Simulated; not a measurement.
# Tm2Ni2Sb2, a composed functional +U: a self-consistent calculation at fixed positions

Program: an electronic-structure code (development build), plane waves with its own PAW datasets. The cell is strained, with displaced atoms. It was generated, and needn't be a real material.

## Input

Lengths are in Å, energies in eV and positions fractional. Keys for the starting density, mixing and convergence are left out.

```yaml
crystal:
  lattice:
    - [-2.985457, 0.078656, 3.058819]
    - [3.041059, 0.098445, 3.114421]
    - [0.019789, 6.204825, 0.177101]
  atoms:
    - { symbol: Tm, position: [0.013395, 0.022408, 0.530757] }
    - { symbol: Tm, position: [0.51399, 0.506606, 0.003256] }
    - { symbol: Ni, position: [0.011322, 0.502078, 0.240416] }
    - { symbol: Ni, position: [0.476129, 0.035917, 0.751769] }
    - { symbol: Sb, position: [0.978123, 0.9863, 0.006033] }
    - { symbol: Sb, position: [0.502431, 0.483046, 0.498859] }
kpoints:
  mp_grid: { grid: [4, 4, 3], shift: [0.5, 0.5, 0.0] }
magnetization:
  spin_polarized: false
scf:
  occupations: { method: fermi_dirac }
hamiltonian:
  pseudopotentials: { kind: paw }
  xc: { exchange: b88, correlation: pbe }
  hubbard:
    projectors: all-electron-ortho-atomic
    sites: [{ species: Ni, l: d, u_eff: 2.02 }]
basis:
  ecutwfc: 420
```

## Result

- Free energy: -50596.5339 eV per cell, -8432.7557 eV per atom (its zero depends on the PAW datasets)
- Energy extrapolated to zero smearing: -50596.1090 eV per cell
- Valence electrons: 112
- k-points at the start of the run: 24
- Spin: not polarised

Electrons near each atom are the smooth valence density's integral over a sphere (radii in Å: Tm 1.40, Ni 1.38, Sb 1.40). The spheres may overlap, only waves up to 11 Å⁻¹ are summed, and the values aren't ionic charges.

| Atom | Electrons |
|---|---|
| Tm 1 | 21.15 |
| Tm 2 | 21.16 |
| Ni 3 | 17.99 |
| Ni 4 | 18.11 |
| Sb 5 | 13.39 |
| Sb 6 | 13.39 |

Eigenvalues of the Hubbard occupation matrices (for one spin):

- Ni 3 3d: 0.89 0.90 0.90 0.90 0.91
- Ni 4 3d: 0.88 0.89 0.91 0.91 0.92

Long-wave Fourier components of the smooth valence density, as its integral over the cell times exp(-iG·r), in electrons:

| h k l | d, Å | Re | Im |
|---|---|---|---|
| 0 0 1 | 6.197 | 1.57 | 2.98 |
| 0 1 0 | 4.348 | -0.54 | -5.41 |
| 1 0 0 | 4.271 | 0.02 | -1.66 |
| 0 1 1 | 3.636 | -10.6 | 37.8 |
| 1 0 1 | 3.577 | -11.6 | -21.9 |
| 0 1 -1 | 3.487 | -18.5 | -27.2 |
| 1 0 -1 | 3.460 | -14.6 | 29.7 |
| 0 0 2 | 3.099 | 21.5 | -8.65 |
| 1 1 0 | 3.083 | 21.8 | -0.57 |
| 1 -1 0 | 3.013 | 22.9 | -4.70 |
| 1 1 1 | 2.825 | 0.20 | 4.70 |
| 1 -1 -1 | 2.716 | -5.96 | -3.17 |
| 1 -1 1 | 2.704 | 4.77 | 2.93 |
| 1 1 -1 | 2.699 | -1.35 | 0.38 |

This state isn't known to be the ground state.
